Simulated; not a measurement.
# Sm3NIn, PBEsol +U: a self-consistent calculation at fixed positions

Program: an electronic-structure code (development build), plane waves with its own PAW datasets. The cell is a slab in vacuum. It was generated, and needn't be a real material.

## Input

Lengths are in Å, energies in eV and positions fractional. Keys for the starting density, mixing and convergence are left out.

```yaml
crystal:
  lattice:
    - [7.115775, 0.0, 0.0]
    - [0.033336, 4.960801, 0.0]
    - [0.0, 0.0, 18.83334802]
  atoms:
    - { symbol: Sm, position: [0.6061, 0.510098, 0.46066535], spin: 5.0 }
    - { symbol: Sm, position: [0.119167, 0.499449, 0.45132708], spin: 5.0 }
    - { symbol: Sm, position: [0.876541, 0.953422, 0.54555374], spin: 5.0 }
    - { symbol: "N", position: [0.865664, 0.485872, 0.54410086] }
    - { symbol: In, position: [0.381424, 0.967139, 0.54867292] }
kpoints:
  mp_grid: { grid: [3, 4, 1], shift: [0.5, 0.0, 0.0] }
magnetization:
  spin_polarized: true
scf:
  occupations: { method: fermi_dirac }
hamiltonian:
  pseudopotentials: { kind: paw }
  xc: pbesol
  hubbard:
    projectors: all-electron-ortho-atomic
    sites: [{ species: Sm, l: f, u_eff: 3.81 }]
efield:
  axis: 3
  dipole_correction: true
basis:
  ecutwfc: 420
```

## Result

- Free energy: -30335.4345 eV per cell, -6067.0869 eV per atom (its zero depends on the PAW datasets)
- Energy extrapolated to zero smearing: -30335.3393 eV per cell
- Valence electrons: 66
- k-points at the start of the run: 7
- Spin: collinear
- Total spin moment of the cell: about 18.9 μB

Electrons near each atom are the smooth valence density's integral over a sphere (radii in Å: Sm 1.40, N 1.02, In 1.40). The spheres may overlap, only waves up to 11 Å⁻¹ are summed, and the values aren't ionic charges. The spin moments are the program's own, from other spheres that don't overlap.

| Atom | Electrons | Spin moment, μB |
|---|---|---|
| Sm 1 | 13.86 | 5.69 |
| Sm 2 | 13.83 | 5.75 |
| Sm 3 | 13.82 | 5.49 |
| N 4 | 4.64 | -0.27 |
| In 5 | 11.38 | 0.16 |

Long-wave Fourier components of the smooth valence density, as the integral over the cell of the density times exp(-iG·r), in electrons:

| h k l | d, Å | Re | Im |
|---|---|---|---|
| 0 0 1 | 18.833 | -62.2 | 1.14 |
| 0 0 2 | 9.417 | 51.8 | -2.17 |
| 1 0 0 | 7.116 | 3.84 | 4.63 |
| 1 0 1 | 6.656 | -5.59 | -3.91 |
| 1 0 -1 | 6.656 | -1.50 | -5.27 |
| 0 0 3 | 6.278 | -37.3 | 2.88 |
| 1 0 2 | 5.677 | 6.48 | 3.02 |
| 1 0 -2 | 5.677 | -1.05 | 5.84 |
| 0 1 0 | 4.961 | -7.24 | 6.01 |
| 0 1 1 | 4.797 | 5.68 | 5.63 |
| 0 1 -1 | 4.797 | 8.29 | -17.0 |
| 0 0 4 | 4.708 | 21.5 | -3.08 |
| 1 0 3 | 4.707 | -6.40 | -1.95 |
| 1 0 -3 | 4.707 | 3.37 | -6.29 |

This state isn't known to be the ground state. An open f shell has many self-consistent states, and a run often ends in a higher one.
